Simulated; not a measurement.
# F6Ti2, PBE: a self-consistent calculation at fixed positions

Program: an electronic-structure code (development build), plane waves with its own PAW datasets. The cell matches entry 1540115 of the Crystallography Open Database, at 1.050 times its volume per atom.

## Input

Lengths are in Å, energies in eV and positions fractional. Keys for the starting density, mixing and convergence are left out.

```yaml
crystal:
  lattice:
    - [5.522453, 0.0, 0.0]
    - [-2.761226, 4.782586, 0.0]
    - [-2.761226, 1.594192, 4.621561]
  atoms:
    - { symbol: F, position: [0.8103, 0.75, 0.75] }
    - { symbol: F, position: [0.25, 0.3103, 0.75] }
    - { symbol: F, position: [0.6897, 0.1897, 0.75] }
    - { symbol: F, position: [0.1897, 0.25, 0.25] }
    - { symbol: F, position: [0.75, 0.6897, 0.25] }
    - { symbol: F, position: [0.3103, 0.8103, 0.25] }
    - { symbol: Ti, position: [0.0, 0.0, 0.0] }
    - { symbol: Ti, position: [0.5, 0.5, 0.5] }
kpoints:
  mp_grid: { grid: [4, 4, 4], shift: [0.0, 0.0, 0.5] }
magnetization:
  spin_polarized: false
scf:
  occupations: { method: fermi_dirac }
  lower_state_search: "off"
hamiltonian:
  pseudopotentials: { kind: paw }
  xc: pbe
basis:
  ecutwfc: 420
```

## Result

- Free energy: -9859.3893 eV per cell, -1232.4237 eV per atom (its zero depends on the PAW datasets)
- Energy extrapolated to zero smearing: -9859.2684 eV per cell
- Valence electrons: 66
- k-points at the start of the run: 10
- Spin: not polarised

Electrons near each atom are the smooth valence density's integral over a sphere (radii in Å: F 0.96, Ti 1.40). The spheres may overlap, only waves up to 11 Å⁻¹ are summed, and the values aren't ionic charges.

| Atom | Electrons |
|---|---|
| F 1 | 6.73 |
| F 2 | 6.73 |
| F 3 | 6.73 |
| F 4 | 6.73 |
| F 5 | 6.73 |
| F 6 | 6.73 |
| Ti 7 | 11.34 |
| Ti 8 | 11.34 |

Long-wave Fourier components of the smooth valence density, as its integral over the cell times exp(-iG·r), in electrons:

| h k l | d, Å | Re | Im |
|---|---|---|---|
| 0 1 1 | 3.937 | 27.4 | 0.00 |
| 1 0 -1 | 3.937 | 27.4 | 0.00 |
| 1 -1 0 | 3.937 | 27.4 | 0.00 |
| 1 0 1 | 2.807 | 4.56 | 0.00 |
| 0 1 -1 | 2.807 | 4.56 | 0.00 |
| 1 -1 -2 | 2.807 | 4.56 | 0.00 |
| 1 1 0 | 2.761 | 1.64 | 0.00 |
| 1 -2 -1 | 2.761 | 1.64 | 0.00 |
| 2 -1 -1 | 2.761 | 1.64 | 0.00 |
| 1 1 1 | 2.370 | -13.4 | 0.00 |
| 1 1 -1 | 2.370 | 13.4 | 0.00 |
| 1 -2 0 | 2.370 | -13.4 | 0.00 |
| 1 -2 -2 | 2.370 | 13.4 | 0.00 |
| 2 -1 0 | 2.370 | 13.4 | 0.00 |

This state isn't known to be the ground state.
